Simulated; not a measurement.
# O4CaGeTm2, PBEsol: a self-consistent calculation at fixed positions

Program: an electronic-structure code (development build), plane waves with its own PAW datasets. The cell is a known structure type with other elements put in, at an estimated volume. It was generated, and needn't be a real material.

## Input

Lengths are in Å, energies in eV and positions fractional. Keys for the starting density, mixing and convergence are left out.

```yaml
crystal:
  lattice:
    - [-2.784858, 2.784858, 3.572483]
    - [2.784858, -2.784858, 3.572483]
    - [2.784858, 2.784858, -3.572483]
  atoms:
    - { symbol: O, position: [0.348, 0.348, 0.398] }
    - { symbol: O, position: [0.652, 0.05, 0.0] }
    - { symbol: O, position: [0.95, 0.95, 0.602] }
    - { symbol: O, position: [0.05, 0.652, 0.0] }
    - { symbol: Ca, position: [0.5, 0.5, 0.0] }
    - { symbol: Ge, position: [0.0, 0.0, 0.0] }
    - { symbol: Tm, position: [0.75, 0.25, 0.5] }
    - { symbol: Tm, position: [0.25, 0.75, 0.5] }
kpoints:
  mp_grid: { grid: [4, 4, 5], shift: [0.0, 0.0, 0.0] }
magnetization:
  spin_polarized: false
scf:
  occupations: { method: fermi_dirac, width: 0.0348 }
  lower_state_search: "off"
hamiltonian:
  pseudopotentials: { kind: paw }
  xc: pbesol
basis:
  ecutwfc: 420
```

## Result

- Free energy: -33886.4998 eV per cell, -4235.8125 eV per atom (its zero depends on the PAW datasets)
- Energy extrapolated to zero smearing: -33886.4673 eV per cell
- Valence electrons: 94
- k-points at the start of the run: 27
- Spin: not polarised

Electrons near each atom are the smooth valence density's integral over a sphere (radii in Å: O 0.95, Ca 1.40, Ge 1.40, Tm 1.40). The spheres may overlap, only waves up to 11 Å⁻¹ are summed, and the values aren't ionic charges.

| Atom | Electrons |
|---|---|
| O 1 | 5.74 |
| O 2 | 5.74 |
| O 3 | 5.74 |
| O 4 | 5.74 |
| Ca 5 | 8.51 |
| Ge 6 | 13.93 |
| Tm 7 | 21.47 |
| Tm 8 | 21.47 |

Long-wave Fourier components of the smooth valence density, as its integral over the cell times exp(-iG·r), in electrons:

| h k l | d, Å | Re | Im |
|---|---|---|---|
| 0 1 0 | 4.393 | 8.03 | 0.00 |
| 0 1 -1 | 4.393 | 8.03 | 0.00 |
| 1 0 0 | 4.393 | 8.03 | 0.00 |
| 1 0 -1 | 4.393 | 8.03 | 0.00 |
| 0 0 1 | 3.938 | -16.6 | 0.00 |
| 1 -1 0 | 3.938 | -16.6 | 0.00 |
| 1 1 -1 | 3.572 | -23.7 | 0.00 |
| 1 -1 1 | 2.785 | 31.1 | 0.00 |
| 1 -1 -1 | 2.785 | 31.1 | 0.00 |
| 0 2 -1 | 2.646 | 42.8 | -14.1 |
| 1 1 0 | 2.646 | 42.8 | 14.1 |
| 1 1 -2 | 2.646 | 42.8 | 14.1 |
| 2 0 -1 | 2.646 | 42.8 | -14.1 |
| 0 1 1 | 2.352 | 1.61 | 6.73 |

This state isn't known to be the ground state.
